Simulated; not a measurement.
# Ni5Nd2B4, PBE: a self-consistent calculation at fixed positions

Program: an electronic-structure code (development build), plane waves with its own PAW datasets. The cell matches entry 1511493 of the Crystallography Open Database, at 0.995 times its volume per atom.

## Input

Lengths are in Å, energies in eV and positions fractional. Keys for the starting density, mixing and convergence are left out.

```yaml
crystal:
  lattice:
    - [0.0, 5.087744, 0.0]
    - [4.882617, -2.543872, 0.0]
    - [0.943484, 2.543872, -5.484482]
  atoms:
    - { symbol: Ni, position: [0.5, 0.5, 0.5] }
    - { symbol: Nd, position: [0.0772, 0.8031, 0.6487] }
    - { symbol: Nd, position: [0.9228, 0.1969, 0.3513] }
    - { symbol: Ni, position: [0.4546, 0.2779, 0.8707] }
    - { symbol: Ni, position: [0.0474, 0.7221, 0.1293] }
    - { symbol: Ni, position: [0.5454, 0.7221, 0.1293] }
    - { symbol: Ni, position: [0.9526, 0.2779, 0.8707] }
    - { symbol: B, position: [0.459, 0.057, 0.139] }
    - { symbol: B, position: [0.541, 0.943, 0.861] }
    - { symbol: B, position: [0.381, 0.603, 0.841] }
    - { symbol: B, position: [0.619, 0.397, 0.159] }
kpoints:
  mp_grid: { grid: [5, 4, 4], shift: [0.0, 0.5, 0.0] }
magnetization:
  spin_polarized: false
scf:
  occupations: { method: fermi_dirac }
  lower_state_search: "off"
hamiltonian:
  pseudopotentials: { kind: paw }
  xc: pbe
basis:
  ecutwfc: 420
```

## Result

- Free energy: -44486.5398 eV per cell, -4044.2309 eV per atom (its zero depends on the PAW datasets)
- Energy extrapolated to zero smearing: -44485.9275 eV per cell
- Valence electrons: 130
- k-points at the start of the run: 40
- Spin: not polarised

Electrons near each atom are the smooth valence density's integral over a sphere (radii in Å: Ni 1.38, Nd 1.40, B 1.15). The spheres may overlap, only waves up to 11 Å⁻¹ are summed, and the values aren't ionic charges.

| Atom | Electrons |
|---|---|
| Ni 1 | 17.98 |
| Nd 2 | 11.59 |
| Nd 3 | 11.59 |
| Ni 4 | 18.19 |
| Ni 5 | 18.19 |
| Ni 6 | 18.19 |
| Ni 7 | 18.19 |
| B 8 | 3.34 |
| B 9 | 3.34 |
| B 10 | 3.20 |
| B 11 | 3.20 |

Long-wave Fourier components of the smooth valence density, as its integral over the cell times exp(-iG·r), in electrons:

| h k l | d, Å | Re | Im |
|---|---|---|---|
| 0 0 1 | 5.484 | 21.6 | 0.00 |
| 0 1 0 | 4.812 | -20.0 | 0.00 |
| 1 0 1 | 4.282 | 9.78 | 0.00 |
| 1 -1 0 | 4.282 | 9.78 | 0.00 |
| 1 -1 1 | 4.051 | -6.41 | 0.00 |
| 1 0 0 | 4.051 | -6.41 | 0.00 |
| 0 1 1 | 3.966 | 32.3 | 0.00 |
| 0 1 -1 | 3.347 | -21.9 | 0.00 |
| 1 0 2 | 2.954 | -20.5 | 0.00 |
| 1 -1 -1 | 2.954 | -20.5 | 0.00 |
| 0 0 2 | 2.742 | 5.14 | 0.00 |
| 1 0 -1 | 2.733 | -0.42 | 0.00 |
| 1 -1 2 | 2.733 | -0.42 | 0.00 |
| 1 1 1 | 2.727 | -24.3 | 0.00 |

This state isn't known to be the ground state.
